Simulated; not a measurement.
# BaBr, HSE06: a self-consistent calculation at fixed positions

Program: an electronic-structure code (development build), plane waves with its own PAW datasets. The cell is a known structure type with other elements put in, at an estimated volume. It was generated, and needn't be a real material.

## Input

Lengths are in Å, energies in eV and positions fractional. Keys for the starting density, mixing and convergence are left out.

```yaml
crystal:
  lattice:
    - [0.0, 3.212138, 3.212138]
    - [3.212138, 0.0, 3.212138]
    - [3.212138, 3.212138, 0.0]
  atoms:
    - { symbol: Ba, position: [0.0, 0.0, 0.0] }
    - { symbol: Br, position: [0.5, 0.5, 0.5] }
kpoints:
  mp_grid: { grid: [3, 3, 3], shift: [0, 0, 0] }
magnetization:
  spin_polarized: false
scf:
  occupations: { method: cold, width: 0.0243 }
hamiltonian:
  pseudopotentials: { kind: paw }
  xc: hse06
basis:
  ecutwfc: 420
```

## Result

The hybrid ran on the mesh above. Its free energy and density were then corrected to a 5×5×5 mesh, by adding the change that a PBE run showed between the two meshes.

- Free energy: -8742.5983 eV per cell, -4371.2991 eV per atom (its zero depends on the PAW datasets)
- Valence electrons: 17
- k-points at the start of the run: 4
- Spin: not polarised

Electrons near each atom are the smooth valence density's integral over a sphere (radii in Å: Ba 1.40, Br 1.40). The spheres may overlap, only waves up to 11 Å⁻¹ are summed, and the values aren't ionic charges.

| Atom | Electrons |
|---|---|
| Ba 1 | 7.42 |
| Br 2 | 6.19 |

Long-wave Fourier components of the smooth valence density, as its integral over the cell times exp(-iG·r), in electrons:

| h k l | d, Å | Re | Im |
|---|---|---|---|
| 0 0 1 | 3.709 | 0.80 | 0.00 |
| 0 1 0 | 3.709 | 0.80 | 0.00 |
| 1 0 0 | 3.709 | 0.80 | 0.00 |
| 1 1 1 | 3.709 | 0.80 | 0.00 |
| 0 1 1 | 3.212 | 7.04 | 0.00 |
| 1 0 1 | 3.212 | 7.04 | 0.00 |
| 1 1 0 | 3.212 | 7.04 | 0.00 |
| 0 1 -1 | 2.271 | 3.04 | 0.00 |
| 1 0 -1 | 2.271 | 3.04 | 0.00 |
| 1 1 2 | 2.271 | 3.04 | 0.00 |
| 1 2 1 | 2.271 | 3.04 | 0.00 |
| 1 -1 0 | 2.271 | 3.04 | 0.00 |
| 2 1 1 | 2.271 | 3.04 | 0.00 |
| 0 1 2 | 1.937 | 0.20 | 0.00 |

This state isn't known to be the ground state.
